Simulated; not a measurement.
# La2O2I2B, r2SCAN: a self-consistent calculation at fixed positions

Program: an electronic-structure code (development build), plane waves with its own PAW datasets. The cell is a crystal's, with a point defect. It was generated, and needn't be a real material.

## Input

Lengths are in Å, energies in eV and positions fractional. Keys for the starting density, mixing and convergence are left out.

```yaml
crystal:
  lattice:
    - [4.232546, -0.000486, 8.2e-05]
    - [-0.000486, 4.233848, 0.000433]
    - [0.000181, 0.000953, 9.32285]
  atoms:
    - { symbol: La, position: [0.005744, 0.444095, 0.165446] }
    - { symbol: La, position: [0.524791, 0.006513, 0.869966] }
    - { symbol: O, position: [0.020461, 0.032949, 0.980668] }
    - { symbol: O, position: [0.543027, 0.507813, 0.027353] }
    - { symbol: I, position: [0.971402, 0.490215, 0.671931] }
    - { symbol: I, position: [0.480221, 0.946011, 0.341842] }
    - { symbol: B, position: [0.046817, 0.202339, 0.456137] }
kpoints:
  mp_grid: { grid: [4, 4, 2], shift: [0.5, 0.5, 0.5] }
magnetization:
  spin_polarized: false
scf:
  occupations: { method: cold, width: 0.0134 }
  lower_state_search: "off"
hamiltonian:
  pseudopotentials: { kind: paw }
  xc: r2scan
total_charge: -1
basis:
  ecutwfc: 500
```

## Result

- Free energy: -28874.8639 eV per cell, -4124.9806 eV per atom (its zero depends on the PAW datasets)
- Energy extrapolated to zero smearing: -28874.8639 eV per cell
- Valence electrons: 72
- k-points at the start of the run: 16
- Spin: not polarised

Electrons near each atom are the smooth valence density's integral over a sphere (radii in Å: La 1.40, O 0.95, I 1.40, B 1.15). The spheres may overlap, only waves up to 11 Å⁻¹ are summed, and the values aren't ionic charges.

| Atom | Electrons |
|---|---|
| La 1 | 8.26 |
| La 2 | 8.24 |
| O 3 | 5.70 |
| O 4 | 5.67 |
| I 5 | 15.22 |
| I 6 | 15.21 |
| B 7 | 2.47 |

Long-wave Fourier components of the smooth valence density, as its integral over the cell times exp(-iG·r), in electrons:

| h k l | d, Å | Re | Im |
|---|---|---|---|
| 0 0 1 | 9.323 | 4.23 | -1.71 |
| 0 0 2 | 4.661 | -4.19 | 2.71 |
| 0 1 0 | 4.234 | 0.14 | -1.72 |
| 1 0 0 | 4.232 | 2.41 | 1.64 |
| 0 1 1 | 3.855 | 2.16 | -12.3 |
| 0 1 -1 | 3.855 | -2.15 | 7.93 |
| 1 0 1 | 3.854 | -5.58 | 14.2 |
| 1 0 -1 | 3.854 | 2.17 | -11.2 |
| 0 1 2 | 3.134 | 0.29 | 26.3 |
| 0 1 -2 | 3.134 | 7.73 | -30.4 |
| 1 0 2 | 3.134 | 0.80 | -22.8 |
| 1 0 -2 | 3.134 | -4.64 | 22.4 |
| 0 0 3 | 3.108 | 20.7 | -1.80 |
| 1 -1 0 | 2.994 | -17.8 | 3.45 |

This state isn't known to be the ground state.
